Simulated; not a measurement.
# Se4CrGa2, HSE06: a self-consistent calculation at fixed positions

Program: an electronic-structure code (development build), plane waves with its own PAW datasets. The cell is a known structure type with other elements put in, at an estimated volume. It was generated, and needn't be a real material.

## Input

Lengths are in Å, energies in eV and positions fractional. Keys for the starting density, mixing and convergence are left out.

```yaml
crystal:
  lattice:
    - [0.0, 3.524374, 0.0]
    - [4.02375, -1.762187, 5.563206]
    - [3.078659, 0.0, -5.563206]
  atoms:
    - { symbol: Se, position: [0.6353, 0.2706, 0.9746] }
    - { symbol: Se, position: [0.3647, 0.7294, 0.0254] }
    - { symbol: Cr, position: [0.0, 0.0, 0.0] }
    - { symbol: Se, position: [0.899, 0.798, 0.554] }
    - { symbol: Se, position: [0.101, 0.202, 0.446] }
    - { symbol: Ga, position: [0.2575, 0.515, 0.32] }
    - { symbol: Ga, position: [0.7425, 0.485, 0.68] }
kpoints:
  mp_grid: { grid: [4, 2, 2], shift: [0, 0, 0] }
magnetization:
  spin_polarized: false
scf:
  occupations: { method: cold, width: 0.1326 }
hamiltonian:
  pseudopotentials: { kind: paw }
  xc: hse06
basis:
  ecutwfc: 420
```

## Result

The hybrid ran on the mesh above. Its free energy and density were then corrected to a 5×3×3 mesh, by adding the change that a PBE run showed between the two meshes.

- Free energy: -32825.9856 eV per cell, -4689.4265 eV per atom (its zero depends on the PAW datasets)
- Valence electrons: 104
- k-points at the start of the run: 12
- Spin: not polarised

Electrons near each atom are the smooth valence density's integral over a sphere (radii in Å: Se 1.40, Cr 1.40, Ga 1.40). The spheres may overlap, only waves up to 11 Å⁻¹ are summed, and the values aren't ionic charges.

| Atom | Electrons |
|---|---|
| Se 1 | 15.04 |
| Se 2 | 15.04 |
| Cr 3 | 13.21 |
| Se 4 | 15.09 |
| Se 5 | 15.09 |
| Ga 6 | 11.85 |
| Ga 7 | 11.85 |

Long-wave Fourier components of the smooth valence density, as its integral over the cell times exp(-iG·r), in electrons:

| h k l | d, Å | Re | Im |
|---|---|---|---|
| 0 1 0 | 6.214 | -5.81 | 0.00 |
| 0 0 1 | 5.755 | 3.89 | 0.00 |
| 0 1 -1 | 5.563 | 12.9 | 0.00 |
| 0 1 1 | 3.538 | 6.65 | 0.00 |
| 0 2 -1 | 3.406 | 6.51 | 0.00 |
| 1 0 0 | 3.391 | 12.6 | 0.00 |
| 1 -1 0 | 3.391 | 12.6 | 0.00 |
| 0 1 -2 | 3.176 | 4.67 | 0.00 |
| 0 2 0 | 3.107 | -12.5 | 0.00 |
| 1 0 -1 | 3.082 | 2.14 | 0.00 |
| 1 -1 1 | 3.082 | 2.23 | 0.00 |
| 0 0 2 | 2.877 | 34.5 | 0.00 |
| 1 0 1 | 2.784 | -41.9 | 0.00 |
| 1 -1 -1 | 2.784 | -42.1 | 0.00 |

This state isn't known to be the ground state.
